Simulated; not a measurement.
# TiO2H2, a composed functional: a self-consistent calculation at fixed positions

Program: an electronic-structure code (development build), plane waves with its own PAW datasets. The cell is a known structure type with other elements put in, at an estimated volume. It was generated, and needn't be a real material.

## Input

Lengths are in Å, energies in eV and positions fractional. Keys for the starting density, mixing and convergence are left out.

```yaml
crystal:
  lattice:
    - [1.548707, 2.68245, 0.0]
    - [-3.097424, 0.0, 0.0]
    - [0.0, 0.0, 4.690895]
  atoms:
    - { symbol: Ti, position: [0.0, 0.0, 0.0], spin: 1.0 }
    - { symbol: O, position: [0.66667, 0.33334, 0.2203], spin: 0.0 }
    - { symbol: O, position: [0.33333, 0.66666, 0.7797], spin: 0.0 }
    - { symbol: H, position: [0.66667, 0.33334, 0.413], spin: 0.0 }
    - { symbol: H, position: [0.33333, 0.66666, 0.587], spin: 0.0 }
kpoints:
  mp_grid: { grid: [4, 4, 2], shift: [0, 0, 0] }
magnetization:
  spin_polarized: true
scf:
  occupations: { method: gaussian, width: 0.026 }
hamiltonian:
  pseudopotentials: { kind: paw }
  xc: { preset: r2scan0, exx: 0.236 }
basis:
  ecutwfc: 500
```

## Result

The hybrid ran on the mesh above. Its free energy and density were then corrected to a 7×7×4 mesh, by adding the change that an r2SCAN run showed between the two meshes.

- Free energy: -3673.9783 eV per cell, -734.7957 eV per atom (its zero depends on the PAW datasets)
- Valence electrons: 26
- Spin: collinear
- Total spin moment of the cell: about 2.0 μB

Electrons near each atom are the smooth valence density's integral over a sphere (radii in Å: Ti 1.40, O 0.95, H 0.66). The spheres may overlap, only waves up to 11 Å⁻¹ are summed, and the values aren't ionic charges. The spin moments are the program's own, from other spheres that don't overlap.

| Atom | Electrons | Spin moment, μB |
|---|---|---|
| Ti 1 | 11.61 | 1.31 |
| O 2 | 6.07 | 0.01 |
| O 3 | 6.07 | 0.01 |
| H 4 | 1.24 | 0.01 |
| H 5 | 1.24 | 0.01 |

Long-wave Fourier components of the smooth valence density, as its integral over the cell times exp(-iG·r), in electrons:

| h k l | d, Å | Re | Im |
|---|---|---|---|
| 0 0 1 | 4.691 | 10.3 | 0.00 |
| 0 1 0 | 2.682 | 2.22 | 0.00 |
| 1 0 0 | 2.682 | 2.16 | 0.00 |
| 1 -1 0 | 2.682 | 2.16 | 0.00 |
| 0 0 2 | 2.345 | -0.86 | 0.00 |
| 0 1 1 | 2.329 | -1.03 | 0.00 |
| 0 1 -1 | 2.329 | 12.3 | 0.00 |
| 1 0 1 | 2.329 | 12.3 | 0.00 |
| 1 0 -1 | 2.329 | -1.14 | 0.00 |
| 1 -1 1 | 2.329 | -1.14 | 0.00 |
| 1 -1 -1 | 2.329 | 12.3 | 0.00 |
| 0 1 2 | 1.766 | 5.38 | 0.00 |
| 0 1 -2 | 1.766 | 7.43 | 0.00 |
| 1 0 2 | 1.766 | 7.55 | 0.00 |

This state isn't known to be the ground state. A hybrid can settle in a wrong state on a partly filled d or f shell, so these values are doubtful.
